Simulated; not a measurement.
# O4F4Sb4, PBE: a self-consistent calculation at fixed positions

Program: an electronic-structure code (development build), plane waves with its own PAW datasets. The cell is strained, with displaced atoms. It was generated, and needn't be a real material.

## Input

Lengths are in Å, energies in eV and positions fractional. Keys for the starting density, mixing and convergence are left out.

```yaml
crystal:
  lattice:
    - [8.932764, -0.003353, -0.001589]
    - [-0.001549, 4.123558, 0.000438]
    - [-0.000982, 0.000585, 5.518234]
  atoms:
    - { symbol: O, position: [0.057644, 0.748578, 0.090586] }
    - { symbol: O, position: [0.450397, 0.241828, 0.589456] }
    - { symbol: O, position: [0.557339, 0.772932, 0.365792] }
    - { symbol: O, position: [0.948975, 0.263057, 0.900932] }
    - { symbol: F, position: [0.27884, 0.24366, 0.052294] }
    - { symbol: F, position: [0.225468, 0.733507, 0.557291] }
    - { symbol: F, position: [0.751424, 0.226376, 0.448941] }
    - { symbol: F, position: [0.72636, 0.731161, 0.965347] }
    - { symbol: Sb, position: [0.068392, 0.296059, 0.208941] }
    - { symbol: Sb, position: [0.417918, 0.761604, 0.698746] }
    - { symbol: Sb, position: [0.565529, 0.266575, 0.285441] }
    - { symbol: Sb, position: [0.924898, 0.720806, 0.775327] }
kpoints:
  mp_grid: { grid: [2, 5, 3], shift: [0.5, 0.5, 0.5] }
magnetization:
  spin_polarized: false
scf:
  occupations: { method: fermi_dirac }
  lower_state_search: "off"
hamiltonian:
  pseudopotentials: { kind: paw }
  xc: pbe
basis:
  ecutwfc: 420
```

## Result

- Free energy: -31440.3601 eV per cell, -2620.0300 eV per atom (its zero depends on the PAW datasets)
- Energy extrapolated to zero smearing: -31440.3601 eV per cell
- Valence electrons: 112
- k-points at the start of the run: 15
- Spin: not polarised

Electrons near each atom are the smooth valence density's integral over a sphere (radii in Å: O 0.95, F 0.96, Sb 1.40). The spheres may overlap, only waves up to 11 Å⁻¹ are summed, and the values aren't ionic charges.

| Atom | Electrons |
|---|---|
| O 1 | 5.73 |
| O 2 | 5.77 |
| O 3 | 5.70 |
| O 4 | 5.75 |
| F 5 | 6.67 |
| F 6 | 6.75 |
| F 7 | 6.75 |
| F 8 | 6.67 |
| Sb 9 | 13.23 |
| Sb 10 | 13.21 |
| Sb 11 | 13.49 |
| Sb 12 | 13.09 |

Long-wave Fourier components of the smooth valence density, as its integral over the cell times exp(-iG·r), in electrons:

| h k l | d, Å | Re | Im |
|---|---|---|---|
| 1 0 0 | 8.933 | -1.07 | -0.56 |
| 0 0 1 | 5.518 | -0.37 | -1.57 |
| 1 0 -1 | 4.695 | 21.4 | -2.28 |
| 1 0 1 | 4.694 | 23.8 | 2.92 |
| 2 0 0 | 4.466 | 19.7 | -0.24 |
| 0 1 0 | 4.124 | -4.99 | 0.21 |
| 1 -1 0 | 3.745 | -5.82 | -1.42 |
| 1 1 0 | 3.743 | -4.77 | 1.85 |
| 2 0 -1 | 3.472 | 35.4 | 1.65 |
| 2 0 1 | 3.471 | -35.4 | -2.58 |
| 0 1 1 | 3.304 | -34.1 | 0.69 |
| 0 1 -1 | 3.303 | 28.7 | -1.71 |
| 1 -1 -1 | 3.099 | 16.7 | 1.23 |
| 1 -1 1 | 3.098 | 21.6 | -2.41 |

This state isn't known to be the ground state.
